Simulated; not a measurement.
# Ba2Ga2H2Sn2, r2SCAN: a self-consistent calculation at fixed positions

Program: an electronic-structure code (development build), plane waves with its own PAW datasets. The cell is disordered. It was generated, and needn't be a real material.

## Input

Lengths are in Å, energies in eV and positions fractional. Keys for the starting density, mixing and convergence are left out.

```yaml
crystal:
  lattice:
    - [6.942063, -0.167463, 0.174099]
    - [0.120945, 5.498487, 0.179363]
    - [-0.117271, 0.665628, 5.459829]
  atoms:
    - { symbol: Ba, position: [0.767709, 0.243709, 0.65507] }
    - { symbol: Ba, position: [0.916063, 0.683936, 0.09336] }
    - { symbol: Ga, position: [0.382383, 0.524742, 0.397052] }
    - { symbol: Ga, position: [0.546502, 0.139557, 0.173017] }
    - { symbol: H, position: [0.538478, 0.862022, 0.953356] }
    - { symbol: H, position: [0.846715, 0.136983, 0.20299] }
    - { symbol: Sn, position: [0.30401, 0.898382, 0.679031] }
    - { symbol: Sn, position: [0.162113, 0.164525, 0.218095] }
kpoints:
  mp_grid: { grid: [3, 4, 4], shift: [0.0, 0.5, 0.5] }
magnetization:
  spin_polarized: false
scf:
  occupations: { method: fermi_dirac }
  lower_state_search: "off"
hamiltonian:
  pseudopotentials: { kind: paw }
  xc: r2scan
basis:
  ecutwfc: 500
```

## Result

- Free energy: -31618.1973 eV per cell, -3952.2747 eV per atom (its zero depends on the PAW datasets)
- Energy extrapolated to zero smearing: -31618.1324 eV per cell
- Valence electrons: 76
- k-points at the start of the run: 24
- Spin: not polarised

Electrons near each atom are the smooth valence density's integral over a sphere (radii in Å: Ba 1.40, Ga 1.40, H 0.66, Sn 1.40). The spheres may overlap, only waves up to 11 Å⁻¹ are summed, and the values aren't ionic charges.

| Atom | Electrons |
|---|---|
| Ba 1 | 7.41 |
| Ba 2 | 7.40 |
| Ga 3 | 11.81 |
| Ga 4 | 11.93 |
| H 5 | 0.59 |
| H 6 | 0.61 |
| Sn 7 | 12.16 |
| Sn 8 | 12.36 |

Long-wave Fourier components of the smooth valence density, as the integral over the cell of the density times exp(-iG·r), in electrons:

| h k l | d, Å | Re | Im |
|---|---|---|---|
| 1 0 0 | 6.946 | -10.7 | -14.3 |
| 0 1 0 | 5.438 | 10.0 | -10.7 |
| 0 0 1 | 5.437 | -3.52 | -16.7 |
| 1 -1 0 | 4.285 | -5.77 | -6.26 |
| 1 0 1 | 4.283 | 3.41 | 11.6 |
| 1 0 -1 | 4.280 | 10.9 | 6.83 |
| 1 1 0 | 4.279 | 4.26 | -1.01 |
| 0 1 1 | 4.177 | -6.36 | 1.72 |
| 0 1 -1 | 3.581 | 21.1 | -5.70 |
| 1 -1 -1 | 3.580 | -3.19 | 6.83 |
| 1 1 1 | 3.579 | -3.18 | 14.0 |
| 2 0 0 | 3.473 | -3.75 | 6.57 |
| 1 -1 1 | 3.185 | 0.72 | -23.4 |
| 1 1 -1 | 3.181 | -27.1 | -5.10 |

This state isn't known to be the ground state.
